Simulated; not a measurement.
# Hg2Tm4, LDA: a self-consistent calculation at fixed positions

Program: an electronic-structure code (development build), plane waves with its own PAW datasets. The cell is a known structure type with other elements put in, then strained and with its atoms displaced. It was generated, and needn't be a real material.

## Input

Lengths are in Å, energies in eV and positions fractional. Keys for the starting density, mixing and convergence are left out.

```yaml
crystal:
  lattice:
    - [-0.038067, -0.102333, 5.776503]
    - [3.733923, -3.642952, 2.930152]
    - [3.744367, 3.61533, -2.97979]
  atoms:
    - { symbol: Hg, position: [0.282036, 0.028545, 0.025159] }
    - { symbol: Hg, position: [0.764181, 0.017283, 0.022415] }
    - { symbol: Tm, position: [0.610831, 0.510762, 0.789634] }
    - { symbol: Tm, position: [0.17056, 0.158153, 0.492466] }
    - { symbol: Tm, position: [0.358976, 0.482922, 0.184064] }
    - { symbol: Tm, position: [0.835659, 0.824255, 0.51174] }
kpoints:
  mp_grid: { grid: [4, 4, 4], shift: [0.0, 0.5, 0.0] }
magnetization:
  spin_polarized: false
scf:
  occupations: { method: fermi_dirac }
  lower_state_search: "off"
hamiltonian:
  pseudopotentials: { kind: paw }
  xc: lda
basis:
  ecutwfc: 420
```

## Result

- Free energy: -77775.5418 eV per cell, -12962.5903 eV per atom (its zero depends on the PAW datasets)
- Energy extrapolated to zero smearing: -77774.8806 eV per cell
- Valence electrons: 132
- k-points at the start of the run: 32
- Spin: not polarised

Electrons near each atom are the smooth valence density's integral over a sphere (radii in Å: Hg 1.40, Tm 1.40). The spheres may overlap, only waves up to 11 Å⁻¹ are summed, and the values aren't ionic charges.

| Atom | Electrons |
|---|---|
| Hg 1 | 18.82 |
| Hg 2 | 18.83 |
| Tm 3 | 20.94 |
| Tm 4 | 20.98 |
| Tm 5 | 20.98 |
| Tm 6 | 20.95 |

Long-wave Fourier components of the smooth valence density, as its integral over the cell times exp(-iG·r), in electrons:

| h k l | d, Å | Re | Im |
|---|---|---|---|
| 0 1 0 | 5.189 | 13.7 | -4.57 |
| 0 0 1 | 5.148 | 6.71 | -3.46 |
| 1 0 -1 | 4.600 | -1.46 | 0.30 |
| 1 1 -1 | 4.574 | -1.26 | 0.78 |
| 1 1 0 | 4.540 | 2.07 | 2.94 |
| 1 0 0 | 4.414 | -9.46 | -2.63 |
| 0 1 1 | 3.739 | -5.75 | -10.8 |
| 0 1 -1 | 3.576 | 4.70 | -0.37 |
| 1 0 -2 | 2.903 | 41.7 | -2.21 |
| 1 2 0 | 2.887 | -50.9 | -3.87 |
| 2 1 -1 | 2.887 | 37.6 | 11.5 |
| 1 -1 -1 | 2.875 | -42.2 | 1.93 |
| 1 1 -2 | 2.857 | -50.3 | 0.34 |
| 1 2 -1 | 2.856 | 45.9 | 4.90 |

This state isn't known to be the ground state.
